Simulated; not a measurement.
# Ca4Ga4Li4, a composed functional: a self-consistent calculation at fixed positions

Program: an electronic-structure code (development build), plane waves with its own PAW datasets. The cell is a known structure type with other elements put in, at an estimated volume. It was generated, and needn't be a real material.

## Input

Lengths are in Å, energies in eV and positions fractional. Keys for the starting density, mixing and convergence are left out.

```yaml
crystal:
  lattice:
    - [4.095803, 0.0, 0.0]
    - [-2.047902, 3.547072, 0.0]
    - [0.0, 0.0, 16.785523]
  atoms:
    - { symbol: Ca, position: [0.0, 0.0, 0.25] }
    - { symbol: Ca, position: [0.0, 0.0, 0.75] }
    - { symbol: Ga, position: [0.3333, 0.6667, 0.1467] }
    - { symbol: Ga, position: [0.6666, 0.3333, 0.6467] }
    - { symbol: Ga, position: [0.3333, 0.6667, 0.3533] }
    - { symbol: Ga, position: [0.6667, 0.3334, 0.8533] }
    - { symbol: Li, position: [0.3333, 0.6667, 0.6145] }
    - { symbol: Li, position: [0.6666, 0.3333, 0.1145] }
    - { symbol: Li, position: [0.3333, 0.6667, 0.8855] }
    - { symbol: Li, position: [0.6667, 0.3334, 0.3855] }
    - { symbol: Ca, position: [0.0, 0.0, 0.0] }
    - { symbol: Ca, position: [0.0, 0.0, 0.5] }
kpoints:
  mp_grid: { grid: [5, 5, 1], shift: [0.0, 0.0, 0.0] }
magnetization:
  spin_polarized: false
scf:
  occupations: { method: gaussian, width: 0.0429 }
  lower_state_search: "off"
hamiltonian:
  pseudopotentials: { kind: paw }
  xc: { exchange: { slater: 0.8, rpw86: 0.2 }, correlation: pbesol }
basis:
  ecutwfc: 420
```

## Result

- Free energy: -22717.6254 eV per cell, -1893.1354 eV per atom (its zero depends on the PAW datasets)
- Energy extrapolated to zero smearing: -22717.6232 eV per cell
- Valence electrons: 104
- k-points at the start of the run: 9
- Spin: not polarised

Electrons near each atom are the smooth valence density's integral over a sphere (radii in Å: Ca 1.40, Ga 1.40, Li 1.40). The spheres may overlap, only waves up to 11 Å⁻¹ are summed, and the values aren't ionic charges.

| Atom | Electrons |
|---|---|
| Ca 1 | 8.52 |
| Ca 2 | 8.52 |
| Ga 3 | 12.02 |
| Ga 4 | 12.02 |
| Ga 5 | 12.02 |
| Ga 6 | 12.02 |
| Li 7 | 3.02 |
| Li 8 | 3.02 |
| Li 9 | 3.02 |
| Li 10 | 3.02 |
| Ca 11 | 8.37 |
| Ca 12 | 8.37 |

Long-wave Fourier components of the smooth valence density, as its integral over the cell times exp(-iG·r), in electrons:

| h k l | d, Å | Re | Im |
|---|---|---|---|
| 0 0 2 | 8.393 | -12.0 | 0.00 |
| 0 0 4 | 4.196 | -16.9 | 0.00 |
| 0 1 0 | 3.547 | 1.61 | 0.00 |
| 1 0 0 | 3.547 | 1.61 | 0.00 |
| 1 -1 0 | 3.547 | 1.60 | -0.01 |
| 0 1 1 | 3.470 | 22.4 | 0.00 |
| 0 1 -1 | 3.470 | -22.4 | 0.00 |
| 1 0 1 | 3.470 | -22.4 | 0.00 |
| 1 0 -1 | 3.470 | 22.4 | 0.00 |
| 1 -1 1 | 3.470 | 22.4 | 0.01 |
| 1 -1 -1 | 3.470 | -22.4 | -0.01 |
| 0 1 2 | 3.267 | 4.53 | -0.01 |
| 0 1 -2 | 3.267 | 4.54 | 0.01 |
| 1 0 2 | 3.267 | 4.53 | 0.01 |

This state isn't known to be the ground state.
